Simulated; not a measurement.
# Rb3Cl6Sc, a composed functional: a self-consistent calculation at fixed positions

Program: an electronic-structure code (development build), plane waves with its own PAW datasets. The cell is strained, with displaced atoms. It was generated, and needn't be a real material.

## Input

Lengths are in Å, energies in eV and positions fractional. Keys for the starting density, mixing and convergence are left out.

```yaml
crystal:
  lattice:
    - [0.138426, 5.696178, 5.641779]
    - [5.414953, 0.320234, 5.459972]
    - [5.635457, 5.734875, 0.09973]
  atoms:
    - { symbol: Rb, position: [0.297251, 0.206277, 0.262414] }
    - { symbol: Rb, position: [0.74932, 0.753449, 0.757472] }
    - { symbol: Rb, position: [0.466725, 0.553119, 0.466607] }
    - { symbol: Cl, position: [0.198597, 0.761849, 0.790985] }
    - { symbol: Cl, position: [0.750767, 0.259767, 0.75395] }
    - { symbol: Cl, position: [0.808774, 0.187116, 0.240607] }
    - { symbol: Cl, position: [0.219401, 0.727626, 0.249172] }
    - { symbol: Cl, position: [0.774647, 0.755952, 0.224024] }
    - { symbol: Cl, position: [0.201309, 0.261346, 0.788276] }
    - { symbol: Sc, position: [0.009029, 0.011112, 0.971868] }
kpoints:
  mp_grid: { grid: [3, 3, 3], shift: [0.0, 0.0, 0.0] }
magnetization:
  spin_polarized: false
scf:
  occupations: { method: fermi_dirac }
  lower_state_search: "off"
hamiltonian:
  pseudopotentials: { kind: paw }
  xc: { exchange: r2scan, correlation: pbe }
basis:
  ecutwfc: 500
```

## Result

- Free energy: -18497.8476 eV per cell, -1849.7848 eV per atom (its zero depends on the PAW datasets)
- Energy extrapolated to zero smearing: -18497.8476 eV per cell
- Valence electrons: 80
- k-points at the start of the run: 14
- Spin: not polarised

Electrons near each atom are the smooth valence density's integral over a sphere (radii in Å: Rb 1.40, Cl 1.28, Sc 1.40). The spheres may overlap, only waves up to 11 Å⁻¹ are summed, and the values aren't ionic charges.

| Atom | Electrons |
|---|---|
| Rb 1 | 7.44 |
| Rb 2 | 7.44 |
| Rb 3 | 7.57 |
| Cl 4 | 6.31 |
| Cl 5 | 6.24 |
| Cl 6 | 6.27 |
| Cl 7 | 6.29 |
| Cl 8 | 6.27 |
| Cl 9 | 6.28 |
| Sc 10 | 9.39 |

Long-wave Fourier components of the smooth valence density, as its integral over the cell times exp(-iG·r), in electrons:

| h k l | d, Å | Re | Im |
|---|---|---|---|
| 1 1 1 | 6.565 | 5.56 | 0.18 |
| 0 0 1 | 6.413 | 6.30 | -0.30 |
| 1 0 0 | 6.350 | 8.13 | -1.35 |
| 0 1 0 | 6.077 | 5.66 | 2.40 |
| 1 0 1 | 5.541 | 13.4 | 4.65 |
| 1 1 0 | 5.495 | 13.4 | 1.21 |
| 0 1 1 | 5.447 | 14.4 | -2.14 |
| 1 1 2 | 4.019 | 14.2 | 0.69 |
| 2 1 1 | 4.007 | 14.3 | -3.36 |
| 1 0 -1 | 3.903 | 16.0 | -3.27 |
| 1 2 1 | 3.835 | 13.7 | -0.65 |
| 0 1 -1 | 3.805 | 12.5 | -0.55 |
| 1 -1 0 | 3.763 | 13.6 | 2.23 |
| 2 1 2 | 3.441 | -2.81 | -1.13 |

This state isn't known to be the ground state.
